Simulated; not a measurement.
# TiS2Li, a composed functional: a self-consistent calculation at fixed positions

Program: an electronic-structure code (development build), plane waves with its own PAW datasets. The cell is strained, with displaced atoms. It was generated, and needn't be a real material.

## Input

Lengths are in Å, energies in eV and positions fractional. Keys for the starting density, mixing and convergence are left out.

```yaml
crystal:
  lattice:
    - [3.319871, 0.066761, -0.047337]
    - [-1.602119, 2.919862, -0.031205]
    - [-0.07916, -0.105959, 5.634205]
  atoms:
    - { symbol: Ti, position: [0.937155, 0.976249, 0.97331], spin: 1.0 }
    - { symbol: S, position: [0.440623, 0.77054, 0.248026] }
    - { symbol: S, position: [0.683201, 0.293028, 0.694367] }
    - { symbol: Li, position: [0.002341, 0.052019, 0.495833] }
kpoints:
  mp_grid: { grid: [6, 6, 3], shift: [0, 0, 0] }
magnetization:
  spin_polarized: true
scf:
  occupations: { method: fermi_dirac }
hamiltonian:
  pseudopotentials: { kind: paw }
  xc: { exchange: pbe, correlation: pbe, exx: { coeff: 0.288 } }
basis:
  ecutwfc: 420
```

## Result

- Free energy: -4514.1892 eV per cell, -1128.5473 eV per atom (its zero depends on the PAW datasets)
- Energy extrapolated to zero smearing: -4514.1892 eV per cell
- Valence electrons: 27
- k-points at the start of the run: 56
- Spin: collinear
- Total spin moment of the cell: about 1.0 μB

Electrons near each atom are the smooth valence density's integral over a sphere (radii in Å: Ti 1.40, S 1.32, Li 1.40). The spheres may overlap, only waves up to 11 Å⁻¹ are summed, and the values aren't ionic charges. The spin moments are the program's own, from other spheres that don't overlap.

| Atom | Electrons | Spin moment, μB |
|---|---|---|
| Ti 1 | 11.17 | 0.71 |
| S 2 | 5.62 | -0.01 |
| S 3 | 5.66 | 0.00 |
| Li 4 | 3.99 | 0.00 |

Long-wave Fourier components of the smooth valence density, as its integral over the cell times exp(-iG·r), in electrons:

| h k l | d, Å | Re | Im |
|---|---|---|---|
| 0 0 1 | 5.630 | 5.86 | 1.33 |
| 0 1 0 | 2.950 | 8.54 | 0.53 |
| 1 0 0 | 2.941 | 4.97 | 4.25 |
| 1 -1 0 | 2.845 | 5.38 | 2.89 |
| 0 0 2 | 2.815 | 4.04 | 0.71 |
| 0 1 -1 | 2.653 | 1.10 | 2.06 |
| 1 0 -1 | 2.653 | 7.41 | -0.28 |
| 0 1 1 | 2.575 | 8.30 | 2.45 |
| 1 0 1 | 2.562 | 1.45 | 3.90 |
| 1 -1 -1 | 2.545 | 2.26 | 0.97 |
| 1 -1 1 | 2.533 | 7.31 | 1.87 |
| 1 0 -2 | 2.078 | 7.28 | -0.54 |
| 0 1 -2 | 2.075 | 7.05 | -1.84 |
| 1 -1 -2 | 2.006 | 7.36 | -0.78 |

This state isn't known to be the ground state.
